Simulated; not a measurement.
# Sn2Ca6Li4, r2SCAN: a self-consistent calculation at fixed positions

Program: an electronic-structure code (development build), plane waves with its own PAW datasets. The cell is a known structure type with other elements put in, then strained and with its atoms displaced. It was generated, and needn't be a real material.

## Input

Lengths are in Å, energies in eV and positions fractional. Keys for the starting density, mixing and convergence are left out.

```yaml
crystal:
  lattice:
    - [4.672504, 5.992737, -3.2e-05]
    - [4.672745, -5.992925, 0.00012]
    - [-5.2e-05, 7.0e-05, -5.502133]
  atoms:
    - { symbol: Sn, position: [0.692672, 0.302863, 0.751252] }
    - { symbol: Sn, position: [0.306645, 0.692516, 0.243386] }
    - { symbol: Ca, position: [0.107343, 0.894541, 0.74958] }
    - { symbol: Ca, position: [0.889081, 0.11669, 0.261209] }
    - { symbol: Ca, position: [0.598678, 0.836084, 0.747769] }
    - { symbol: Ca, position: [0.402457, 0.18451, 0.24379] }
    - { symbol: Ca, position: [0.814999, 0.584582, 0.255967] }
    - { symbol: Ca, position: [0.194292, 0.412788, 0.758329] }
    - { symbol: Li, position: [0.151755, 0.15304, 0.004192] }
    - { symbol: Li, position: [0.841231, 0.85581, 0.490162] }
    - { symbol: Li, position: [0.848625, 0.856981, 0.994989] }
    - { symbol: Li, position: [0.146437, 0.155436, 0.490508] }
kpoints:
  mp_grid: { grid: [3, 3, 3], shift: [0.0, 0.0, 0.0] }
magnetization:
  spin_polarized: false
scf:
  occupations: { method: fermi_dirac }
  lower_state_search: "off"
hamiltonian:
  pseudopotentials: { kind: paw }
  xc: r2scan
basis:
  ecutwfc: 500
```

## Result

- Free energy: -23818.1829 eV per cell, -1984.8486 eV per atom (its zero depends on the PAW datasets)
- Energy extrapolated to zero smearing: -23818.0223 eV per cell
- Valence electrons: 100
- k-points at the start of the run: 14
- Spin: not polarised

Electrons near each atom are the smooth valence density's integral over a sphere (radii in Å: Sn 1.40, Ca 1.40, Li 1.40). The spheres may overlap, only waves up to 11 Å⁻¹ are summed, and the values aren't ionic charges.

| Atom | Electrons |
|---|---|
| Sn 1 | 12.14 |
| Sn 2 | 12.13 |
| Ca 3 | 8.60 |
| Ca 4 | 8.63 |
| Ca 5 | 8.46 |
| Ca 6 | 8.46 |
| Ca 7 | 8.42 |
| Ca 8 | 8.44 |
| Li 9 | 3.22 |
| Li 10 | 3.20 |
| Li 11 | 3.15 |
| Li 12 | 3.20 |

Long-wave Fourier components of the smooth valence density, as its integral over the cell times exp(-iG·r), in electrons:

| h k l | d, Å | Re | Im |
|---|---|---|---|
| 0 1 0 | 7.370 | 4.31 | -1.46 |
| 1 0 0 | 7.370 | 3.20 | 0.11 |
| 1 -1 0 | 5.993 | 0.10 | 0.96 |
| 0 0 1 | 5.502 | 0.32 | -0.26 |
| 1 1 0 | 4.673 | 8.91 | 1.20 |
| 0 1 -1 | 4.409 | -5.96 | -1.37 |
| 1 0 1 | 4.409 | -6.70 | -2.04 |
| 1 0 -1 | 4.409 | 5.31 | -1.14 |
| 0 1 1 | 4.409 | 4.82 | 1.36 |
| 1 -1 1 | 4.053 | -0.59 | -0.28 |
| 1 -1 -1 | 4.053 | -0.11 | -0.05 |
| 0 2 0 | 3.685 | -16.4 | 0.62 |
| 2 0 0 | 3.685 | -19.8 | 0.40 |
| 1 -2 0 | 3.674 | 19.3 | 1.35 |

This state isn't known to be the ground state.
